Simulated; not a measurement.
# N4Be4Ca2, PBE: a self-consistent calculation at fixed positions

Program: an electronic-structure code (development build), plane waves with its own PAW datasets. The cell matches entry 1535033 of the Crystallography Open Database, at 1.009 times its volume per atom.

## Input

Lengths are in Å, energies in eV and positions fractional. Keys for the starting density, mixing and convergence are left out.

```yaml
crystal:
  lattice:
    - [-2.788887, 2.788887, 3.449916]
    - [2.788887, -2.788887, 3.449916]
    - [2.788887, 2.788887, -3.449916]
  atoms:
    - { symbol: "N", position: [0.3312, 0.8312, 0.1624] }
    - { symbol: "N", position: [0.8312, 0.6688, 0.5] }
    - { symbol: "N", position: [0.6688, 0.1688, 0.8376] }
    - { symbol: "N", position: [0.1688, 0.3312, 0.5] }
    - { symbol: Be, position: [0.8794, 0.3794, 0.2588] }
    - { symbol: Be, position: [0.3794, 0.1206, 0.5] }
    - { symbol: Be, position: [0.1206, 0.6206, 0.7412] }
    - { symbol: Be, position: [0.6206, 0.8794, 0.5] }
    - { symbol: Ca, position: [0.25, 0.25, 0.0] }
    - { symbol: Ca, position: [0.75, 0.75, 0.0] }
kpoints:
  mp_grid: { grid: [4, 4, 5], shift: [0.0, 0.0, 0.5] }
magnetization:
  spin_polarized: false
scf:
  occupations: { method: fermi_dirac }
  lower_state_search: "off"
hamiltonian:
  pseudopotentials: { kind: paw }
  xc: pbe
basis:
  ecutwfc: 420
```

## Result

- Free energy: -5551.5701 eV per cell, -555.1570 eV per atom (its zero depends on the PAW datasets)
- Energy extrapolated to zero smearing: -5551.5701 eV per cell
- Valence electrons: 48
- k-points at the start of the run: 27
- Spin: not polarised

Electrons near each atom are the smooth valence density's integral over a sphere (radii in Å: N 1.02, Be 1.31, Ca 1.40). The spheres may overlap, only waves up to 11 Å⁻¹ are summed, and the values aren't ionic charges.

| Atom | Electrons |
|---|---|
| N 1 | 5.07 |
| N 2 | 5.07 |
| N 3 | 5.07 |
| N 4 | 5.07 |
| Be 5 | 3.89 |
| Be 6 | 3.89 |
| Be 7 | 3.89 |
| Be 8 | 3.89 |
| Ca 9 | 8.53 |
| Ca 10 | 8.53 |

Long-wave Fourier components of the smooth valence density, as its integral over the cell times exp(-iG·r), in electrons:

| h k l | d, Å | Re | Im |
|---|---|---|---|
| 0 0 1 | 3.944 | 7.73 | 0.00 |
| 1 -1 0 | 3.944 | 7.73 | 0.00 |
| 1 1 -1 | 3.450 | 6.37 | 0.00 |
| 1 -1 1 | 2.789 | 3.73 | 0.00 |
| 1 -1 -1 | 2.789 | 3.73 | 0.00 |
| 0 2 -1 | 2.597 | -13.7 | 0.00 |
| 1 1 0 | 2.597 | -13.7 | 0.00 |
| 1 1 -2 | 2.597 | -13.7 | 0.00 |
| 2 0 -1 | 2.597 | -13.7 | 0.00 |
| 0 1 1 | 2.346 | 7.45 | 0.00 |
| 0 1 -2 | 2.346 | -7.45 | 0.00 |
| 1 0 1 | 2.346 | -7.45 | 0.00 |
| 1 0 -2 | 2.346 | 7.45 | 0.00 |
| 1 -2 0 | 2.346 | -7.45 | 0.00 |

This state isn't known to be the ground state.
